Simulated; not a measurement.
# O8Mn2Ir2, a composed functional: a self-consistent calculation at fixed positions

Program: an electronic-structure code (development build), plane waves with its own PAW datasets. The cell is a known structure type with other elements put in, then strained and with its atoms displaced. It was generated, and needn't be a real material.

## Input

Lengths are in Å, energies in eV and positions fractional. Keys for the starting density, mixing and convergence are left out.

```yaml
crystal:
  lattice:
    - [4.563591, 2.872556, -0.120249]
    - [4.587463, -2.911726, -0.05846]
    - [0.244896, 0.04932, -4.609576]
  atoms:
    - { symbol: O, position: [0.145006, 0.076835, 0.208284] }
    - { symbol: O, position: [0.861112, 0.862736, 0.774793] }
    - { symbol: Mn, position: [0.232069, 0.24866, 0.537389] }
    - { symbol: Mn, position: [0.752519, 0.769374, 0.478552] }
    - { symbol: O, position: [0.30238, 0.964621, 0.733017] }
    - { symbol: O, position: [0.085604, 0.607685, 0.328065] }
    - { symbol: O, position: [0.613192, 0.057725, 0.280022] }
    - { symbol: O, position: [0.947054, 0.322292, 0.711085] }
    - { symbol: O, position: [0.36669, 0.448089, 0.795862] }
    - { symbol: O, position: [0.570708, 0.609282, 0.221298] }
    - { symbol: Ir, position: [0.781491, 0.233109, 0.984023] }
    - { symbol: Ir, position: [0.222431, 0.785624, 0.997317] }
kpoints:
  mp_grid: { grid: [4, 4, 4], shift: [0.5, 0.5, 0.0] }
magnetization:
  spin_polarized: false
scf:
  occupations: { method: fermi_dirac }
  lower_state_search: "off"
hamiltonian:
  pseudopotentials: { kind: paw }
  xc: { exchange: slater, correlation: lyp }
basis:
  ecutwfc: 420
```

## Result

- Free energy: -35123.4884 eV per cell, -2926.9574 eV per atom (its zero depends on the PAW datasets)
- Energy extrapolated to zero smearing: -35123.3215 eV per cell
- Valence electrons: 112
- k-points at the start of the run: 32
- Spin: not polarised

Electrons near each atom are the smooth valence density's integral over a sphere (radii in Å: O 0.95, Mn 1.40, Ir 1.40). The spheres may overlap, only waves up to 11 Å⁻¹ are summed, and the values aren't ionic charges.

| Atom | Electrons |
|---|---|
| O 1 | 5.78 |
| O 2 | 5.68 |
| Mn 3 | 16.92 |
| Mn 4 | 16.56 |
| O 5 | 6.05 |
| O 6 | 5.72 |
| O 7 | 5.73 |
| O 8 | 6.13 |
| O 9 | 5.62 |
| O 10 | 5.55 |
| Ir 11 | 16.85 |
| Ir 12 | 17.60 |

Long-wave Fourier components of the smooth valence density, as its integral over the cell times exp(-iG·r), in electrons:

| h k l | d, Å | Re | Im |
|---|---|---|---|
| 0 1 0 | 4.907 | 8.73 | 0.73 |
| 1 0 0 | 4.864 | 8.70 | -4.29 |
| 0 0 1 | 4.603 | 0.97 | 3.18 |
| 1 1 0 | 4.564 | 0.18 | -2.35 |
| 1 0 1 | 3.443 | 5.28 | 3.86 |
| 0 1 1 | 3.392 | 10.4 | -0.65 |
| 1 1 1 | 3.366 | 45.2 | -1.96 |
| 0 1 -1 | 3.323 | -4.96 | -0.17 |
| 1 0 -1 | 3.252 | -5.10 | -5.04 |
| 1 1 -1 | 3.129 | 42.3 | -3.84 |
| 1 -1 0 | 2.892 | 4.98 | 2.97 |
| 1 2 0 | 2.704 | -10.1 | -3.66 |
| 2 1 0 | 2.682 | -7.64 | -3.16 |
| 1 -1 1 | 2.473 | -27.2 | -0.42 |

This state isn't known to be the ground state.
